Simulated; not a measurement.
# Cs4Cd4Cl12O, a composed functional: a self-consistent calculation at fixed positions

Program: an electronic-structure code (development build), plane waves with its own PAW datasets. The cell is a crystal's, with a point defect. It was generated, and needn't be a real material. It carries a charge of -1 e.

## Input

Lengths are in Å, energies in eV and positions fractional. Keys for the starting density, mixing and convergence are left out.

```yaml
crystal:
  lattice:
    - [10.908002, 0.167936, 0.026893]
    - [0.167936, 10.207606, 0.07148]
    - [0.013447, 0.03574, 5.189447]
  atoms:
    - { symbol: Cs, position: [0.002363, 0.009305, 0.012715] }
    - { symbol: Cs, position: [0.004573, 0.491644, 0.996092] }
    - { symbol: Cs, position: [0.507237, 0.997242, 0.994167] }
    - { symbol: Cs, position: [0.500339, 0.500831, 0.98562] }
    - { symbol: Cd, position: [0.245446, 0.24392, 0.538356] }
    - { symbol: Cd, position: [0.251617, 0.740296, 0.495282] }
    - { symbol: Cd, position: [0.745278, 0.253293, 0.500296] }
    - { symbol: Cd, position: [0.744491, 0.750262, 0.530264] }
    - { symbol: Cl, position: [0.997465, 0.246881, 0.513816] }
    - { symbol: Cl, position: [0.0057, 0.748141, 0.489733] }
    - { symbol: Cl, position: [0.491421, 0.249516, 0.524698] }
    - { symbol: Cl, position: [0.485177, 0.743913, 0.509917] }
    - { symbol: Cl, position: [0.258003, 0.006348, 0.508291] }
    - { symbol: Cl, position: [0.254861, 0.488332, 0.488513] }
    - { symbol: Cl, position: [0.750355, 0.001643, 0.495787] }
    - { symbol: Cl, position: [0.749489, 0.499355, 0.525739] }
    - { symbol: Cl, position: [0.230695, 0.247624, 0.005627] }
    - { symbol: Cl, position: [0.254178, 0.750386, 0.011209] }
    - { symbol: Cl, position: [0.750025, 0.253816, 0.006894] }
    - { symbol: Cl, position: [0.750805, 0.751195, 0.990269] }
    - { symbol: O, position: [0.092728, 0.856296, 0.484068] }
kpoints:
  mp_grid: { grid: [2, 2, 4], shift: [0.0, 0.5, 0.5] }
magnetization:
  spin_polarized: false
scf:
  occupations: { method: fermi_dirac, width: 0.0973 }
  lower_state_search: "off"
hamiltonian:
  pseudopotentials: { kind: paw }
  xc:
    exchange: { pbe: { weight: 1.0, kappa: 0.851, mu: 0.1569 } }
    correlation: lda
total_charge: -1
basis:
  ecutwfc: 420
```

## Result

- Free energy: -69323.2107 eV per cell, -3301.1053 eV per atom (its zero depends on the PAW datasets)
- Energy extrapolated to zero smearing: -69323.2056 eV per cell
- Valence electrons: 207
- k-points at the start of the run: 8
- Spin: not polarised

Electrons near each atom are the smooth valence density's integral over a sphere (radii in Å: Cs 1.40, Cd 1.40, Cl 1.28, O 0.95). The spheres may overlap, only waves up to 11 Å⁻¹ are summed, and the values aren't ionic charges.

| Atom | Electrons |
|---|---|
| Cs 1 | 6.72 |
| Cs 2 | 6.71 |
| Cs 3 | 6.71 |
| Cs 4 | 6.71 |
| Cd 5 | 18.76 |
| Cd 6 | 18.84 |
| Cd 7 | 18.71 |
| Cd 8 | 18.76 |
| Cl 9 | 6.27 |
| Cl 10 | 7.22 |
| Cl 11 | 6.26 |
| Cl 12 | 6.27 |
| Cl 13 | 6.32 |
| Cl 14 | 6.30 |
| Cl 15 | 6.28 |
| Cl 16 | 6.29 |
| Cl 17 | 6.31 |
| Cl 18 | 6.29 |
| Cl 19 | 6.28 |
| Cl 20 | 6.30 |
| O 21 | 6.01 |

Long-wave Fourier components of the smooth valence density, as the integral over the cell of the density times exp(-iG·r), in electrons:

| h k l | d, Å | Re | Im |
|---|---|---|---|
| 1 0 0 | 10.904 | 4.11 | -4.26 |
| 0 1 0 | 10.203 | 2.75 | 2.92 |
| 1 1 0 | 7.571 | 5.67 | -0.73 |
| 1 -1 0 | 7.335 | 0.83 | -2.71 |
| 2 0 0 | 5.452 | -65.6 | -7.66 |
| 0 0 1 | 5.189 | -71.6 | 8.24 |
| 0 2 0 | 5.101 | -68.1 | 2.43 |
| 2 1 0 | 4.873 | 3.05 | -1.81 |
| 2 -1 0 | 4.746 | 0.60 | -4.57 |
| 1 0 1 | 4.694 | -3.98 | 1.20 |
| 1 2 0 | 4.678 | -2.43 | 5.54 |
| 1 0 -1 | 4.677 | -1.10 | 6.18 |
| 0 1 1 | 4.651 | 0.11 | -5.32 |
| 0 1 -1 | 4.600 | -5.19 | -2.64 |

This state isn't known to be the ground state.
